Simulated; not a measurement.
# Y2GeCl6, a composed functional: a self-consistent calculation at fixed positions

Program: an electronic-structure code (development build), plane waves with its own PAW datasets. The cell is a known structure type with other elements put in, at an estimated volume. It was generated, and needn't be a real material.

## Input

Lengths are in Å, energies in eV and positions fractional. Keys for the starting density, mixing and convergence are left out.

```yaml
crystal:
  lattice:
    - [0.0, 4.946875, 4.946875]
    - [4.946875, 0.0, 4.946875]
    - [4.946875, 4.946875, 0.0]
  atoms:
    - { symbol: "Y", position: [0.25, 0.25, 0.25] }
    - { symbol: "Y", position: [0.75, 0.75, 0.75] }
    - { symbol: Ge, position: [0.0, 0.0, 0.0] }
    - { symbol: Cl, position: [0.77, 0.23, 0.23] }
    - { symbol: Cl, position: [0.23, 0.77, 0.23] }
    - { symbol: Cl, position: [0.23, 0.77, 0.77] }
    - { symbol: Cl, position: [0.77, 0.23, 0.77] }
    - { symbol: Cl, position: [0.23, 0.23, 0.77] }
    - { symbol: Cl, position: [0.77, 0.77, 0.23] }
kpoints:
  mp_grid: { grid: [2, 2, 2], shift: [0, 0, 0] }
magnetization:
  spin_polarized: false
scf:
  occupations: { method: fermi_dirac }
hamiltonian:
  pseudopotentials: { kind: paw }
  xc: { exchange: pbesol, correlation: pbesol, exx: { coeff: 0.279 } }
basis:
  ecutwfc: 420
```

## Result

The hybrid ran on the mesh above. Its free energy and density were then corrected to a 3×3×3 mesh, by adding the change that a PBEsol run showed between the two meshes.

- Free energy: -18308.4707 eV per cell, -2034.2745 eV per atom (its zero depends on the PAW datasets)
- Valence electrons: 78
- k-points at the start of the run: 3
- Spin: not polarised

Electrons near each atom are the smooth valence density's integral over a sphere (radii in Å: Y 1.40, Ge 1.40, Cl 1.28). The spheres may overlap, only waves up to 11 Å⁻¹ are summed, and the values aren't ionic charges.

| Atom | Electrons |
|---|---|
| Y 1 | 8.49 |
| Y 2 | 8.49 |
| Ge 3 | 13.59 |
| Cl 4 | 6.26 |
| Cl 5 | 6.26 |
| Cl 6 | 6.26 |
| Cl 7 | 6.26 |
| Cl 8 | 6.26 |
| Cl 9 | 6.26 |

Long-wave Fourier components of the smooth valence density, as its integral over the cell times exp(-iG·r), in electrons:

| h k l | d, Å | Re | Im |
|---|---|---|---|
| 0 0 1 | 5.712 | 16.6 | 0.00 |
| 0 1 0 | 5.712 | 16.6 | 0.00 |
| 1 0 0 | 5.712 | 16.6 | 0.00 |
| 1 1 1 | 5.712 | 16.6 | 0.00 |
| 0 1 1 | 4.947 | 7.92 | 0.00 |
| 1 0 1 | 4.947 | 7.92 | 0.00 |
| 1 1 0 | 4.947 | 7.92 | 0.00 |
| 0 1 -1 | 3.498 | 14.3 | 0.00 |
| 1 0 -1 | 3.498 | 14.3 | 0.00 |
| 1 1 2 | 3.498 | 14.3 | 0.00 |
| 1 -1 0 | 3.498 | 14.3 | 0.00 |
| 1 2 1 | 3.498 | 14.3 | 0.00 |
| 2 1 1 | 3.498 | 14.3 | 0.00 |
| 0 1 2 | 2.983 | 8.69 | 0.00 |

This state isn't known to be the ground state.
